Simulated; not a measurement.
# N8Dy2Fe2, a composed functional: a self-consistent calculation at fixed positions

Program: an electronic-structure code (development build), plane waves with its own PAW datasets. The cell is a known structure type with other elements put in, then strained and with its atoms displaced. It was generated, and needn't be a real material.

## Input

Lengths are in Å, energies in eV and positions fractional. Keys for the starting density, mixing and convergence are left out.

```yaml
crystal:
  lattice:
    - [-3.58823, 3.668647, 3.297972]
    - [3.549905, -3.621617, 3.200737]
    - [3.694749, 3.72902, -3.244595]
  atoms:
    - { symbol: "N", position: [0.782311, 0.334667, 0.049604] }
    - { symbol: "N", position: [0.784393, 0.741024, 0.456329] }
    - { symbol: "N", position: [0.210967, 0.267474, 0.553504] }
    - { symbol: "N", position: [0.229092, 0.667504, 0.962478] }
    - { symbol: Dy, position: [0.121596, 0.864634, 0.251995] }
    - { symbol: Dy, position: [0.858996, 0.100622, 0.746834] }
    - { symbol: "N", position: [0.642241, 0.194471, 0.466265] }
    - { symbol: "N", position: [0.248602, 0.170385, 0.052931] }
    - { symbol: "N", position: [0.363811, 0.809164, 0.557414] }
    - { symbol: "N", position: [0.753926, 0.810966, 0.942449] }
    - { symbol: Fe, position: [0.616772, 0.366696, 0.235995] }
    - { symbol: Fe, position: [0.39538, 0.643499, 0.755732] }
kpoints:
  mp_grid: { grid: [4, 4, 4], shift: [0.5, 0.0, 0.0] }
magnetization:
  spin_polarized: false
scf:
  occupations: { method: fermi_dirac }
  lower_state_search: "off"
hamiltonian:
  pseudopotentials: { kind: paw }
  xc:
    exchange: { pbe: { weight: 1.0, kappa: 1.128, mu: 0.1927 } }
    correlation: { pbe: { weight: 1.0, beta: 0.0481 } }
basis:
  ecutwfc: 420
```

## Result

- Free energy: -33189.2458 eV per cell, -2765.7705 eV per atom (its zero depends on the PAW datasets)
- Energy extrapolated to zero smearing: -33188.6517 eV per cell
- Valence electrons: 112
- k-points at the start of the run: 32
- Spin: not polarised

Electrons near each atom are the smooth valence density's integral over a sphere (radii in Å: N 1.02, Dy 1.40, Fe 1.40). The spheres may overlap, only waves up to 11 Å⁻¹ are summed, and the values aren't ionic charges.

| Atom | Electrons |
|---|---|
| N 1 | 4.67 |
| N 2 | 4.61 |
| N 3 | 4.55 |
| N 4 | 4.55 |
| Dy 5 | 18.02 |
| Dy 6 | 18.14 |
| N 7 | 4.48 |
| N 8 | 4.58 |
| N 9 | 4.63 |
| N 10 | 4.64 |
| Fe 11 | 16.78 |
| Fe 12 | 16.98 |

Long-wave Fourier components of the smooth valence density, as its integral over the cell times exp(-iG·r), in electrons:

| h k l | d, Å | Re | Im |
|---|---|---|---|
| 0 0 1 | 5.252 | 1.10 | 0.74 |
| 1 -1 0 | 5.100 | 0.13 | 0.11 |
| 1 0 0 | 4.917 | -1.04 | 2.26 |
| 1 0 -1 | 4.866 | 5.83 | 2.46 |
| 0 1 -1 | 4.846 | -0.94 | -3.36 |
| 0 1 0 | 4.807 | 7.76 | 3.41 |
| 1 -1 1 | 3.697 | -57.0 | 0.39 |
| 1 -1 -1 | 3.621 | 55.7 | -2.90 |
| 1 1 -1 | 3.249 | 2.07 | 0.24 |
| 1 0 1 | 2.975 | 1.16 | -2.11 |
| 0 1 -2 | 2.956 | 6.63 | -3.07 |
| 1 0 -2 | 2.941 | 3.62 | -2.30 |
| 2 -1 0 | 2.932 | 3.51 | -0.71 |
| 0 1 1 | 2.930 | -7.01 | 2.40 |

This state isn't known to be the ground state.
